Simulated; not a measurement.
# W2O2KSe, a composed functional: a self-consistent calculation at fixed positions

Program: an electronic-structure code (development build), plane waves with its own PAW datasets. The cell is a known structure type with other elements put in, at an estimated volume. It was generated, and needn't be a real material.

## Input

Lengths are in Å, energies in eV and positions fractional. Keys for the starting density, mixing and convergence are left out.

```yaml
crystal:
  lattice:
    - [1.348925, -4.120937, 0.0]
    - [0.0, 2.281241, -3.687502]
    - [5.620244, 4.120937, 0.0]
  atoms:
    - { symbol: W, position: [0.356, 0.644, 0.068], spin: 1.0 }
    - { symbol: W, position: [0.644, 0.356, 0.932], spin: -1.0 }
    - { symbol: O, position: [0.102, 0.898, 0.306] }
    - { symbol: O, position: [0.898, 0.102, 0.694] }
    - { symbol: K, position: [0.5, 0.5, 0.5] }
    - { symbol: Se, position: [0.0, 0.0, 0.0] }
kpoints:
  mp_grid: { grid: [5, 5, 3], shift: [0, 0, 0] }
magnetization:
  spin_polarized: true
scf:
  occupations: { method: fermi_dirac }
hamiltonian:
  pseudopotentials: { kind: paw }
  xc:
    exchange: pbe
    correlation: pbe
    exx: { coeff: 0.445, omega: 0.137 }
basis:
  ecutwfc: 420
```

## Result

- Free energy: -28907.5239 eV per cell, -4817.9207 eV per atom (its zero depends on the PAW datasets)
- Energy extrapolated to zero smearing: -28907.5090 eV per cell
- Valence electrons: 65
- k-points at the start of the run: 24
- Spin: collinear
- Total spin moment of the cell: about 0.1 μB

Electrons near each atom are the smooth valence density's integral over a sphere (radii in Å: W 1.40, O 0.95, K 1.40, Se 1.40). The spheres may overlap, only waves up to 11 Å⁻¹ are summed, and the values aren't ionic charges. The spin moments are the program's own, from other spheres that don't overlap.

| Atom | Electrons | Spin moment, μB |
|---|---|---|
| W 1 | 12.62 | 1.14 |
| W 2 | 12.61 | -1.07 |
| O 3 | 5.56 | 0.05 |
| O 4 | 5.56 | -0.03 |
| K 5 | 7.95 | 0.00 |
| Se 6 | 15.86 | 0.00 |

Long-wave Fourier components of the smooth valence density, as its integral over the cell times exp(-iG·r), in electrons:

| h k l | d, Å | Re | Im |
|---|---|---|---|
| 0 0 1 | 6.504 | 24.5 | 0.00 |
| 1 0 0 | 3.688 | 3.23 | 0.00 |
| 1 -1 -1 | 3.688 | 3.22 | 0.01 |
| 0 1 0 | 3.688 | 3.23 | 0.00 |
| 1 0 -1 | 3.505 | 15.9 | 0.00 |
| 1 -1 0 | 3.505 | 15.9 | 0.01 |
| 0 1 1 | 3.505 | 15.9 | 0.00 |
| 0 0 2 | 3.252 | 20.4 | 0.00 |
| 1 0 1 | 2.976 | -4.63 | 0.00 |
| 1 -1 -2 | 2.976 | -4.65 | -0.01 |
| 0 1 -1 | 2.976 | -4.63 | 0.00 |
| 0 1 2 | 2.706 | -0.75 | 0.00 |
| 1 0 -2 | 2.706 | -0.75 | 0.00 |
| 1 -1 1 | 2.706 | -0.74 | 0.02 |

This state isn't known to be the ground state.
